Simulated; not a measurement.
# Li3Cu2O4, PBE0: a self-consistent calculation at fixed positions

Program: an electronic-structure code (development build), plane waves with its own PAW datasets. The cell is strained, with displaced atoms. It was generated, and needn't be a real material.

## Input

Lengths are in Å, energies in eV and positions fractional. Keys for the starting density, mixing and convergence are left out.

```yaml
crystal:
  lattice:
    - [0.000696, 2.777889, 0.002897]
    - [4.812847, -1.387698, -0.010336]
    - [-1.38418, 1.381968, -6.199175]
  atoms:
    - { symbol: Li, position: [0.997009, 0.477796, 0.533871] }
    - { symbol: Li, position: [0.362651, 0.555928, 0.844933] }
    - { symbol: Li, position: [0.681151, 0.414824, 0.130043] }
    - { symbol: Cu, position: [0.202213, 0.077495, 0.749553] }
    - { symbol: Cu, position: [0.849876, 0.953177, 0.268198] }
    - { symbol: O, position: [0.565504, 0.801848, 0.644561] }
    - { symbol: O, position: [0.354845, 0.178959, 0.368865] }
    - { symbol: O, position: [0.295024, 0.678115, 0.178867] }
    - { symbol: O, position: [0.745067, 0.26911, 0.839674] }
kpoints:
  mp_grid: { grid: [4, 2, 2], shift: [0, 0, 0] }
magnetization:
  spin_polarized: false
scf:
  occupations: { method: cold, width: 0.0115 }
hamiltonian:
  pseudopotentials: { kind: paw }
  xc: pbe0
basis:
  ecutwfc: 420
```

## Result

The hybrid ran on the mesh above. Its free energy and density were then corrected to a 7×4×3 mesh, by adding the change that a PBE run showed between the two meshes.

- Free energy: -16130.6748 eV per cell, -1792.2972 eV per atom (its zero depends on the PAW datasets)
- Valence electrons: 71
- k-points at the start of the run: 12
- Spin: not polarised

Electrons near each atom are the smooth valence density's integral over a sphere (radii in Å: Li 1.40, Cu 1.40, O 0.95). The spheres may overlap, only waves up to 11 Å⁻¹ are summed, and the values aren't ionic charges.

| Atom | Electrons |
|---|---|
| Li 1 | 3.22 |
| Li 2 | 3.88 |
| Li 3 | 4.28 |
| Cu 4 | 20.43 |
| Cu 5 | 19.93 |
| O 6 | 5.71 |
| O 7 | 5.81 |
| O 8 | 5.73 |
| O 9 | 5.96 |

Long-wave Fourier components of the smooth valence density, as its integral over the cell times exp(-iG·r), in electrons:

| h k l | d, Å | Re | Im |
|---|---|---|---|
| 0 0 1 | 6.203 | -3.25 | 0.86 |
| 0 1 0 | 4.699 | 25.2 | -3.86 |
| 0 1 -1 | 4.209 | -18.3 | -0.54 |
| 0 1 1 | 3.408 | 5.74 | -1.67 |
| 0 0 2 | 3.102 | -34.3 | 3.01 |
| 0 1 -2 | 2.892 | -38.2 | -4.35 |
| 1 0 0 | 2.639 | 4.20 | -3.17 |
| 1 -1 1 | 2.637 | 7.72 | -3.22 |
| 1 -1 0 | 2.574 | 14.1 | 1.29 |
| 1 0 1 | 2.571 | 15.0 | -3.26 |
| 0 2 -1 | 2.374 | -13.2 | 3.23 |
| 0 1 2 | 2.364 | -12.8 | 5.59 |
| 0 2 0 | 2.350 | 10.2 | -5.29 |
| 1 0 -1 | 2.307 | -15.2 | 4.54 |

This state isn't known to be the ground state.
